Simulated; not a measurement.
# Ge4Cd4Ba2BRh3Dy, PBE: a self-consistent calculation at fixed positions

Program: an electronic-structure code (development build), plane waves with its own PAW datasets. The cell is a stack of two films. It was generated, and needn't be a real material.

## Input

Lengths are in Å, energies in eV and positions fractional. Keys for the starting density, mixing and convergence are left out.

```yaml
crystal:
  lattice:
    - [4.308631, 0.034236, -0.044162]
    - [0.034236, 4.267098, 0.049619]
    - [-0.171122, 0.192266, 16.899594]
  atoms:
    - { symbol: Ge, position: [0.962285, 0.602393, 0.217752] }
    - { symbol: Ge, position: [0.406768, 0.087042, 0.587339] }
    - { symbol: Ge, position: [0.990545, 0.578918, 0.056896] }
    - { symbol: Ge, position: [0.453219, 0.112719, 0.425044] }
    - { symbol: Cd, position: [0.405394, 0.573491, 0.315836] }
    - { symbol: Cd, position: [0.949401, 0.094307, 0.696728] }
    - { symbol: Cd, position: [0.919238, 0.050496, 0.320489] }
    - { symbol: Cd, position: [0.411238, 0.569726, 0.692477] }
    - { symbol: Ba, position: [0.407566, 0.08228, 0.133875] }
    - { symbol: Ba, position: [0.977808, 0.554389, 0.500667] }
    - { symbol: B, position: [0.81371, 0.401094, 0.822946] }
    - { symbol: Rh, position: [0.345633, 0.404275, 0.830253] }
    - { symbol: Rh, position: [0.809815, 0.910085, 0.819833] }
    - { symbol: Rh, position: [0.876172, 0.401484, 0.925921] }
    - { symbol: Dy, position: [0.343805, 0.873899, 0.93469] }
kpoints:
  mp_grid: { grid: [4, 4, 1], shift: [0.5, 0.5, 0.0] }
magnetization:
  spin_polarized: false
scf:
  occupations: { method: fermi_dirac }
  lower_state_search: "off"
hamiltonian:
  pseudopotentials: { kind: paw }
  xc: pbe
basis:
  ecutwfc: 420
```

## Result

- Free energy: -92064.4342 eV per cell, -6137.6289 eV per atom (its zero depends on the PAW datasets)
- Energy extrapolated to zero smearing: -92063.9486 eV per cell
- Valence electrons: 230
- k-points at the start of the run: 8
- Spin: not polarised

Electrons near each atom are the smooth valence density's integral over a sphere (radii in Å: Ge 1.40, Cd 1.40, Ba 1.40, B 1.15, Rh 1.40, Dy 1.40). The spheres may overlap, only waves up to 11 Å⁻¹ are summed, and the values aren't ionic charges.

| Atom | Electrons |
|---|---|
| Ge 1 | 13.03 |
| Ge 2 | 12.93 |
| Ge 3 | 13.02 |
| Ge 4 | 12.97 |
| Cd 5 | 18.90 |
| Cd 6 | 19.02 |
| Cd 7 | 18.87 |
| Cd 8 | 18.90 |
| Ba 9 | 7.48 |
| Ba 10 | 7.46 |
| B 11 | 3.74 |
| Rh 12 | 16.60 |
| Rh 13 | 16.61 |
| Rh 14 | 16.77 |
| Dy 15 | 18.05 |

Long-wave Fourier components of the smooth valence density, as its integral over the cell times exp(-iG·r), in electrons:

| h k l | d, Å | Re | Im |
|---|---|---|---|
| 0 0 1 | 16.893 | 8.07 | 24.4 |
| 0 0 2 | 8.447 | -32.6 | 35.2 |
| 0 0 3 | 5.631 | 25.9 | 13.3 |
| 1 0 0 | 4.308 | 4.39 | -13.6 |
| 0 1 0 | 4.266 | -2.93 | -0.29 |
| 0 0 4 | 4.223 | -13.1 | 0.64 |
| 1 0 -1 | 4.195 | 18.6 | 16.5 |
| 0 1 1 | 4.159 | -9.20 | 23.2 |
| 1 0 1 | 4.154 | 22.7 | -5.12 |
| 0 1 -1 | 4.113 | -30.4 | 9.26 |
| 1 0 -2 | 3.870 | -1.94 | -0.42 |
| 0 1 2 | 3.844 | 7.60 | 0.01 |
| 1 0 2 | 3.806 | -13.5 | -15.8 |
| 0 1 -2 | 3.773 | 3.89 | -7.80 |

This state isn't known to be the ground state.
